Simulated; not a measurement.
# Ca4Li2, PBE0: a self-consistent calculation at fixed positions

Program: an electronic-structure code (development build), plane waves with its own PAW datasets. The cell is a known structure type with other elements put in, at an estimated volume, with no exact symmetry. It was generated, and needn't be a real material.

## Input

Lengths are in Å, energies in eV and positions fractional. Keys for the starting density, mixing and convergence are left out.

```yaml
crystal:
  lattice:
    - [-0.04914977, 4.50508587, 0.01438142]
    - [4.46687351, -0.04914977, 0.03938105]
    - [2.14268714, 2.20380191, -7.5828213]
  atoms:
    - { symbol: Ca, position: [0.506901, 0.995869, 0.987824] }
    - { symbol: Ca, position: [0.002145, 0.523262, 0.019298] }
    - { symbol: Ca, position: [0.342249, 0.288704, 0.367126] }
    - { symbol: Ca, position: [0.624073, 0.552575, 0.689114] }
    - { symbol: Li, position: [0.161719, 0.163436, 0.733619] }
    - { symbol: Li, position: [0.864191, 0.809882, 0.265992] }
kpoints:
  mp_grid: { grid: [3, 3, 1], shift: [0, 0, 0] }
magnetization:
  spin_polarized: false
scf:
  occupations: { method: fermi_dirac, width: 0.1444 }
hamiltonian:
  pseudopotentials: { kind: paw }
  xc: pbe0
basis:
  ecutwfc: 420
```

## Result

The hybrid ran on the mesh above. Its free energy and density were then corrected to a 4×4×3 mesh, by adding the change that a PBE run showed between the two meshes.

- Free energy: -7677.4933 eV per cell, -1279.5822 eV per atom (its zero depends on the PAW datasets)
- Valence electrons: 46
- k-points at the start of the run: 5
- Spin: not polarised

Electrons near each atom are the smooth valence density's integral over a sphere (radii in Å: Ca 1.40, Li 1.40). The spheres may overlap, only waves up to 11 Å⁻¹ are summed, and the values aren't ionic charges.

| Atom | Electrons |
|---|---|
| Ca 1 | 8.59 |
| Ca 2 | 8.58 |
| Ca 3 | 8.38 |
| Ca 4 | 8.46 |
| Li 5 | 2.85 |
| Li 6 | 2.74 |

Long-wave Fourier components of the smooth valence density, as its integral over the cell times exp(-iG·r), in electrons:

| h k l | d, Å | Re | Im |
|---|---|---|---|
| 0 0 1 | 7.609 | 7.93 | 1.29 |
| 1 0 0 | 4.327 | -6.30 | -0.96 |
| 1 0 1 | 4.311 | -1.32 | -1.15 |
| 0 1 0 | 4.305 | -6.37 | -3.24 |
| 0 1 1 | 4.265 | 0.38 | 1.72 |
| 0 0 2 | 3.804 | 3.46 | 1.39 |
| 0 1 -1 | 3.381 | 5.59 | 6.93 |
| 1 0 -1 | 3.379 | 8.15 | 4.94 |
| 1 0 2 | 3.357 | 8.37 | -4.75 |
| 0 1 2 | 3.323 | 9.35 | 4.72 |
| 1 -1 0 | 3.207 | 2.83 | -5.34 |
| 1 1 1 | 3.137 | 1.83 | 5.43 |
| 1 -1 1 | 2.963 | -16.1 | 2.88 |
| 1 -1 -1 | 2.947 | -16.3 | 0.80 |

This state isn't known to be the ground state.
